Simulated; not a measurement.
# C8Y15, a composed functional: a self-consistent calculation at fixed positions

Program: an electronic-structure code (development build), plane waves with its own PAW datasets. The cell is a crystal's, with a point defect. It was generated, and needn't be a real material.

## Input

Lengths are in Å, energies in eV and positions fractional. Keys for the starting density, mixing and convergence are left out.

```yaml
crystal:
  lattice:
    - [3.657174, 6.389495, -0.069639]
    - [-3.764296, 6.451342, -0.083314]
    - [0.058297, -4.426157, 12.485971]
  atoms:
    - { symbol: C, position: [0.004345, 0.999915, 0.996453] }
    - { symbol: C, position: [0.004498, 0.004683, 0.502338] }
    - { symbol: C, position: [0.007884, 0.499675, 0.001048] }
    - { symbol: C, position: [0.006168, 0.49447, 0.495913] }
    - { symbol: C, position: [0.499995, 0.999074, 0.007947] }
    - { symbol: C, position: [0.508799, 0.000807, 0.502287] }
    - { symbol: C, position: [0.503127, 0.503026, 0.002842] }
    - { symbol: C, position: [0.492627, 0.510279, 0.496406] }
    - { symbol: "Y", position: [0.137697, 0.120841, 0.390726] }
    - { symbol: "Y", position: [0.130341, 0.123988, 0.884019] }
    - { symbol: "Y", position: [0.138451, 0.615065, 0.385285] }
    - { symbol: "Y", position: [0.118427, 0.636524, 0.878759] }
    - { symbol: "Y", position: [0.620147, 0.126766, 0.386529] }
    - { symbol: "Y", position: [0.639198, 0.125882, 0.890974] }
    - { symbol: "Y", position: [0.633604, 0.630559, 0.389704] }
    - { symbol: "Y", position: [0.630235, 0.632949, 0.889089] }
    - { symbol: "Y", position: [0.365773, 0.3716, 0.114562] }
    - { symbol: "Y", position: [0.379363, 0.37382, 0.612685] }
    - { symbol: "Y", position: [0.373839, 0.86813, 0.612818] }
    - { symbol: "Y", position: [0.861764, 0.373085, 0.113641] }
    - { symbol: "Y", position: [0.875017, 0.362896, 0.616594] }
    - { symbol: "Y", position: [0.880852, 0.85239, 0.107829] }
    - { symbol: "Y", position: [0.861984, 0.879912, 0.615304] }
kpoints:
  mp_grid: { grid: [3, 3, 2], shift: [0.0, 0.0, 0.0] }
magnetization:
  spin_polarized: false
scf:
  occupations: { method: fermi_dirac, width: 0.1035 }
  lower_state_search: "off"
hamiltonian:
  pseudopotentials: { kind: paw }
  xc: { exchange: r2scan, correlation: pbesol }
basis:
  ecutwfc: 500
```

## Result

- Free energy: -60023.6402 eV per cell, -2609.7235 eV per atom (its zero depends on the PAW datasets)
- Energy extrapolated to zero smearing: -60023.3733 eV per cell
- Valence electrons: 197
- k-points at the start of the run: 10
- Spin: not polarised

Electrons near each atom are the smooth valence density's integral over a sphere (radii in Å: C 1.06, Y 1.40). The spheres may overlap, only waves up to 11 Å⁻¹ are summed, and the values aren't ionic charges.

| Atom | Electrons |
|---|---|
| C 1 | 3.55 |
| C 2 | 3.63 |
| C 3 | 3.67 |
| C 4 | 3.62 |
| C 5 | 3.52 |
| C 6 | 3.70 |
| C 7 | 3.51 |
| C 8 | 3.67 |
| Y 9 | 8.83 |
| Y 10 | 8.78 |
| Y 11 | 8.83 |
| Y 12 | 8.75 |
| Y 13 | 8.79 |
| Y 14 | 8.82 |
| Y 15 | 8.82 |
| Y 16 | 8.79 |
| Y 17 | 8.80 |
| Y 18 | 8.80 |
| Y 19 | 8.81 |
| Y 20 | 8.79 |
| Y 21 | 8.78 |
| Y 22 | 8.82 |
| Y 23 | 8.80 |

Long-wave Fourier components of the smooth valence density, as its integral over the cell times exp(-iG·r), in electrons:

| h k l | d, Å | Re | Im |
|---|---|---|---|
| 0 0 1 | 12.432 | -7.86 | 7.40 |
| 0 1 0 | 6.360 | -5.89 | -5.38 |
| 1 1 -1 | 6.351 | -6.15 | 4.70 |
| 1 0 0 | 6.278 | 5.63 | 6.31 |
| 0 0 2 | 6.216 | 49.6 | 8.30 |
| 0 1 -1 | 6.142 | -0.40 | -8.91 |
| 1 0 -1 | 6.052 | 3.71 | 8.38 |
| 1 1 0 | 6.025 | -0.99 | 8.61 |
| 1 1 -2 | 5.346 | -8.01 | 1.03 |
| 0 1 1 | 5.280 | -8.28 | 2.51 |
| 1 0 1 | 5.243 | 8.29 | 3.67 |
| 0 1 -2 | 4.924 | 6.47 | -6.38 |
| 1 0 -2 | 4.869 | -6.57 | 5.77 |
| 1 1 1 | 4.809 | 4.98 | 7.86 |

This state isn't known to be the ground state.
